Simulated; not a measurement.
# P2, PBE: a self-consistent calculation at fixed positions

Program: an electronic-structure code (development build), plane waves with its own PAW datasets. The system is an isolated atom, molecule or cluster in a periodic box.

## Input

Lengths are in Å, energies in eV and positions fractional. Keys for the starting density, mixing and convergence are left out.

```yaml
crystal:
  lattice:
    - [13.624372, 0.0, 0.0]
    - [0.0, 12.670279, 0.0]
    - [0.0, 0.0, 10.019037]
  atoms:
    - { symbol: P, position: [0.368757, 0.986762, 0.080722] }
    - { symbol: P, position: [0.48815, 0.862684, 0.921843] }
kpoints:
  mp_grid: { grid: [1, 1, 1], shift: [0.0, 0.0, 0.0] }
magnetization:
  spin_polarized: false
scf:
  occupations: { method: fermi_dirac }
  lower_state_search: "off"
hamiltonian:
  pseudopotentials: { kind: paw }
  xc: pbe
basis:
  ecutwfc: 420
```

## Result

- Free energy: -1505.4995 eV per cell, -752.7497 eV per atom (its zero depends on the PAW datasets)
- Energy extrapolated to zero smearing: -1505.4865 eV per cell
- Valence electrons: 10
- k-points at the start of the run: 1
- Spin: not polarised

Electrons near each atom are the smooth valence density's integral over a sphere (radii in Å: P 1.39). The spheres may overlap, only waves up to 11 Å⁻¹ are summed, and the values aren't ionic charges.

| Atom | Electrons |
|---|---|
| P 1 | 3.71 |
| P 2 | 3.71 |

Long-wave Fourier components of the smooth valence density, as its integral over the cell times exp(-iG·r), in electrons:

| h k l | d, Å | Re | Im |
|---|---|---|---|
| 1 0 0 | 13.624 | -7.94 | -3.83 |
| 0 1 0 | 12.670 | 7.74 | 3.96 |
| 0 0 1 | 10.019 | 7.95 | -0.06 |
| 1 1 0 | 9.278 | -5.35 | -7.06 |
| 1 -1 0 | 9.278 | -6.48 | 0.15 |
| 1 0 1 | 8.072 | -7.65 | -3.61 |
| 1 0 -1 | 8.072 | -5.01 | -2.47 |
| 0 1 1 | 7.859 | 4.86 | 2.44 |
| 0 1 -1 | 7.859 | 7.44 | 3.89 |
| 2 0 0 | 6.812 | 3.69 | 4.64 |
| 1 1 1 | 6.808 | -4.27 | -5.54 |
| 1 1 -1 | 6.808 | -4.24 | -5.70 |
| 1 -1 1 | 6.808 | -7.72 | 0.24 |
| 1 -1 -1 | 6.808 | -2.62 | 0.04 |

This state isn't known to be the ground state.
